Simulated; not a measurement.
# GeSm, PBE: a self-consistent calculation at fixed positions

Program: an electronic-structure code (development build), plane waves with its own PAW datasets. The cell is a known structure type with other elements put in, then strained and with its atoms displaced. It was generated, and needn't be a real material.

## Input

Lengths are in Å, energies in eV and positions fractional. Keys for the starting density, mixing and convergence are left out.

```yaml
crystal:
  lattice:
    - [0.00625, 2.987055, 2.862572]
    - [2.958271, 0.013242, 2.85558]
    - [3.014832, 3.036624, -0.043319]
  atoms:
    - { symbol: Ge, position: [0.573913, 0.415426, 0.483743], spin: 0.0 }
    - { symbol: Sm, position: [0.954315, 0.982254, 0.01597], spin: 5.0 }
kpoints:
  mp_grid: { grid: [5, 5, 5], shift: [0.0, 0.0, 0.5] }
magnetization:
  spin_polarized: true
scf:
  occupations: { method: fermi_dirac }
hamiltonian:
  pseudopotentials: { kind: paw }
  xc: pbe
basis:
  ecutwfc: 420
```

## Result

- Free energy: -12539.8898 eV per cell, -6269.9449 eV per atom (its zero depends on the PAW datasets)
- Energy extrapolated to zero smearing: -12539.7545 eV per cell
- Valence electrons: 30
- k-points at the start of the run: 63
- Spin: collinear
- Total spin moment of the cell: about 5.7 μB

Electrons near each atom are the smooth valence density's integral over a sphere (radii in Å: Ge 1.40, Sm 1.40). The spheres may overlap, only waves up to 11 Å⁻¹ are summed, and the values aren't ionic charges. The spin moments are the program's own, from other spheres that don't overlap.

| Atom | Electrons | Spin moment, μB |
|---|---|---|
| Ge 1 | 13.04 | 0.04 |
| Sm 2 | 13.81 | 5.35 |

Long-wave Fourier components of the smooth valence density, as its integral over the cell times exp(-iG·r), in electrons:

| h k l | d, Å | Re | Im |
|---|---|---|---|
| 0 0 1 | 3.469 | -0.61 | -2.07 |
| 1 1 1 | 3.401 | -0.94 | 1.12 |
| 1 0 0 | 3.394 | 0.04 | 7.44 |
| 0 1 0 | 3.383 | 0.70 | -4.19 |
| 1 0 1 | 3.005 | 17.6 | -1.86 |
| 0 1 1 | 2.983 | 16.4 | 5.85 |
| 1 1 0 | 2.880 | 17.1 | 3.82 |
| 1 1 2 | 2.139 | 13.0 | 3.18 |
| 1 -1 0 | 2.095 | 9.59 | -5.35 |
| 0 1 -1 | 2.092 | 12.3 | 4.28 |
| 1 0 -1 | 2.090 | 11.5 | -1.93 |
| 2 1 1 | 2.067 | 11.7 | 0.84 |
| 1 2 1 | 2.054 | 10.6 | 6.92 |
| 1 0 2 | 1.823 | -2.16 | 2.07 |

This state isn't known to be the ground state. An open f shell has many self-consistent states, and a run often ends in a higher one.
